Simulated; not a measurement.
# Pt8Cd16Sr4, r2SCAN: a self-consistent calculation at fixed positions

Program: an electronic-structure code (development build), plane waves with its own PAW datasets. The cell is a crystal's, with a point defect. It was generated, and needn't be a real material.

## Input

Lengths are in Å, energies in eV and positions fractional. Keys for the starting density, mixing and convergence are left out.

```yaml
crystal:
  lattice:
    - [8.185461, 0.098463, 0.083971]
    - [0.098463, 8.473736, -0.102955]
    - [0.091399, -0.112062, 8.779916]
  atoms:
    - { symbol: Pt, position: [0.28365, 0.285364, 0.004772] }
    - { symbol: Pt, position: [0.277103, 0.271676, 0.497567] }
    - { symbol: Pt, position: [0.221951, 0.78329, 0.248106] }
    - { symbol: Pt, position: [0.221121, 0.773034, 0.745303] }
    - { symbol: Cd, position: [0.718092, 0.725837, 0.999665] }
    - { symbol: Pt, position: [0.717553, 0.720524, 0.502018] }
    - { symbol: Pt, position: [0.777175, 0.217404, 0.247505] }
    - { symbol: Pt, position: [0.781354, 0.211817, 0.750574] }
    - { symbol: Sr, position: [0.996939, 0.00303, 0.996533] }
    - { symbol: Sr, position: [0.00531, 0.001677, 0.503435] }
    - { symbol: Sr, position: [0.500611, 0.500231, 0.248333] }
    - { symbol: Sr, position: [0.500941, 0.509551, 0.741438] }
    - { symbol: Cd, position: [0.848336, 0.402355, 0.999343] }
    - { symbol: Cd, position: [0.847811, 0.405006, 0.4971] }
    - { symbol: Cd, position: [0.100055, 0.346781, 0.250554] }
    - { symbol: Cd, position: [0.096758, 0.342067, 0.753756] }
    - { symbol: Cd, position: [0.152853, 0.59356, 0.998595] }
    - { symbol: Cd, position: [0.154081, 0.593916, 0.492224] }
    - { symbol: Cd, position: [0.903619, 0.652164, 0.246327] }
    - { symbol: Cd, position: [0.906841, 0.653465, 0.746808] }
    - { symbol: Cd, position: [0.345076, 0.088085, 0.249398] }
    - { symbol: Cd, position: [0.338913, 0.097394, 0.751706] }
    - { symbol: Cd, position: [0.590292, 0.156793, 0.004419] }
    - { symbol: Cd, position: [0.593851, 0.151633, 0.503811] }
    - { symbol: Cd, position: [0.650595, 0.904965, 0.252771] }
    - { symbol: Cd, position: [0.658024, 0.911774, 0.750804] }
    - { symbol: Cd, position: [0.408214, 0.848793, 0.011899] }
    - { symbol: Pt, position: [0.410785, 0.83991, 0.50304] }
kpoints:
  mp_grid: { grid: [3, 2, 2], shift: [0.0, 0.0, 0.0] }
magnetization:
  spin_polarized: false
scf:
  occupations: { method: fermi_dirac }
  lower_state_search: "off"
hamiltonian:
  pseudopotentials: { kind: paw }
  xc: r2scan
basis:
  ecutwfc: 500
```

## Result

- Free energy: -246818.6354 eV per cell, -8814.9513 eV per atom (its zero depends on the PAW datasets)
- Energy extrapolated to zero smearing: -246818.4816 eV per cell
- Valence electrons: 504
- k-points at the start of the run: 8
- Spin: not polarised

Electrons near each atom are the smooth valence density's integral over a sphere (radii in Å: Pt 1.40, Cd 1.40, Sr 1.40). The spheres may overlap, only waves up to 11 Å⁻¹ are summed, and the values aren't ionic charges.

| Atom | Electrons |
|---|---|
| Pt 1 | 17.07 |
| Pt 2 | 17.06 |
| Pt 3 | 17.04 |
| Pt 4 | 17.01 |
| Cd 5 | 19.00 |
| Pt 6 | 17.05 |
| Pt 7 | 17.03 |
| Pt 8 | 17.04 |
| Sr 9 | 8.00 |
| Sr 10 | 8.00 |
| Sr 11 | 8.00 |
| Sr 12 | 7.99 |
| Cd 13 | 18.84 |
| Cd 14 | 18.81 |
| Cd 15 | 18.89 |
| Cd 16 | 18.87 |
| Cd 17 | 18.85 |
| Cd 18 | 18.82 |
| Cd 19 | 18.86 |
| Cd 20 | 18.87 |
| Cd 21 | 18.87 |
| Cd 22 | 18.83 |
| Cd 23 | 18.89 |
| Cd 24 | 18.85 |
| Cd 25 | 18.87 |
| Cd 26 | 18.87 |
| Cd 27 | 18.89 |
| Pt 28 | 16.91 |

Long-wave Fourier components of the smooth valence density, as its integral over the cell times exp(-iG·r), in electrons:

| h k l | d, Å | Re | Im |
|---|---|---|---|
| 0 0 1 | 8.777 | 4.10 | -2.34 |
| 0 1 0 | 8.470 | 0.78 | 0.03 |
| 1 0 0 | 8.182 | 0.27 | 1.80 |
| 0 1 -1 | 6.173 | -0.46 | 1.12 |
| 1 0 1 | 6.049 | -3.85 | 3.95 |
| 0 1 1 | 6.019 | 1.65 | 2.28 |
| 1 1 0 | 5.957 | -101 | 1.37 |
| 1 0 -1 | 5.923 | 0.00 | -2.04 |
| 1 -1 0 | 5.815 | -92.8 | 3.39 |
| 1 1 -1 | 4.934 | -0.36 | -2.10 |
| 1 1 1 | 4.923 | -4.83 | 1.23 |
| 1 -1 1 | 4.922 | -2.05 | 4.20 |
| 1 -1 -1 | 4.777 | 1.21 | -2.55 |
| 0 0 2 | 4.388 | -0.24 | -4.70 |

This state isn't known to be the ground state.
